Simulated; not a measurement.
# VPd2, r2SCAN: a self-consistent calculation at fixed positions

Program: an electronic-structure code (development build), plane waves with its own PAW datasets. The cell is strained, with displaced atoms. It was generated, and needn't be a real material.

## Input

Lengths are in Å, energies in eV and positions fractional. Keys for the starting density, mixing and convergence are left out.

```yaml
crystal:
  lattice:
    - [-0.086723, -0.076903, 3.739276]
    - [2.685474, -0.029066, -0.06358]
    - [1.342501, 4.010031, -1.985998]
  atoms:
    - { symbol: V, position: [0.941589, 0.953883, 0.021054] }
    - { symbol: Pd, position: [0.263704, 0.705986, 0.683133] }
    - { symbol: Pd, position: [0.667099, 0.205827, 0.331615] }
kpoints:
  mp_grid: { grid: [5, 7, 5], shift: [0.5, 0.5, 0.0] }
magnetization:
  spin_polarized: false
scf:
  occupations: { method: fermi_dirac, width: 0.0131 }
  lower_state_search: "off"
hamiltonian:
  pseudopotentials: { kind: paw }
  xc: r2scan
basis:
  ecutwfc: 500
```

## Result

- Free energy: -16888.1213 eV per cell, -5629.3738 eV per atom (its zero depends on the PAW datasets)
- Energy extrapolated to zero smearing: -16888.1204 eV per cell
- Valence electrons: 49
- k-points at the start of the run: 88
- Spin: not polarised

Electrons near each atom are the smooth valence density's integral over a sphere (radii in Å: V 1.40, Pd 1.40). The spheres may overlap, only waves up to 11 Å⁻¹ are summed, and the values aren't ionic charges.

| Atom | Electrons |
|---|---|
| V 1 | 12.49 |
| Pd 2 | 17.84 |
| Pd 3 | 17.89 |

Long-wave Fourier components of the smooth valence density, as the integral over the cell of the density times exp(-iG·r), in electrons:

| h k l | d, Å | Re | Im |
|---|---|---|---|
| 0 0 1 | 3.983 | -2.69 | -0.73 |
| 1 0 -1 | 3.437 | -9.80 | -0.42 |
| 1 0 0 | 3.327 | 0.99 | 1.58 |
| 0 1 0 | 2.561 | 6.97 | 2.09 |
| 0 1 1 | 2.525 | -10.2 | -2.95 |
| 1 -1 -1 | 2.229 | 18.1 | 1.16 |
| 1 0 -2 | 2.209 | 20.3 | 8.62 |
| 1 1 0 | 2.131 | 18.4 | 11.0 |
| 1 0 1 | 2.122 | 21.6 | 4.12 |
| 0 0 2 | 1.991 | -3.27 | -0.69 |
| 1 -1 -2 | 1.950 | 9.80 | 1.99 |
| 1 -1 0 | 1.940 | -7.97 | 1.23 |
| 1 1 -1 | 1.913 | -4.47 | -1.12 |
| 0 1 -1 | 1.909 | 16.5 | 6.09 |

This state isn't known to be the ground state.
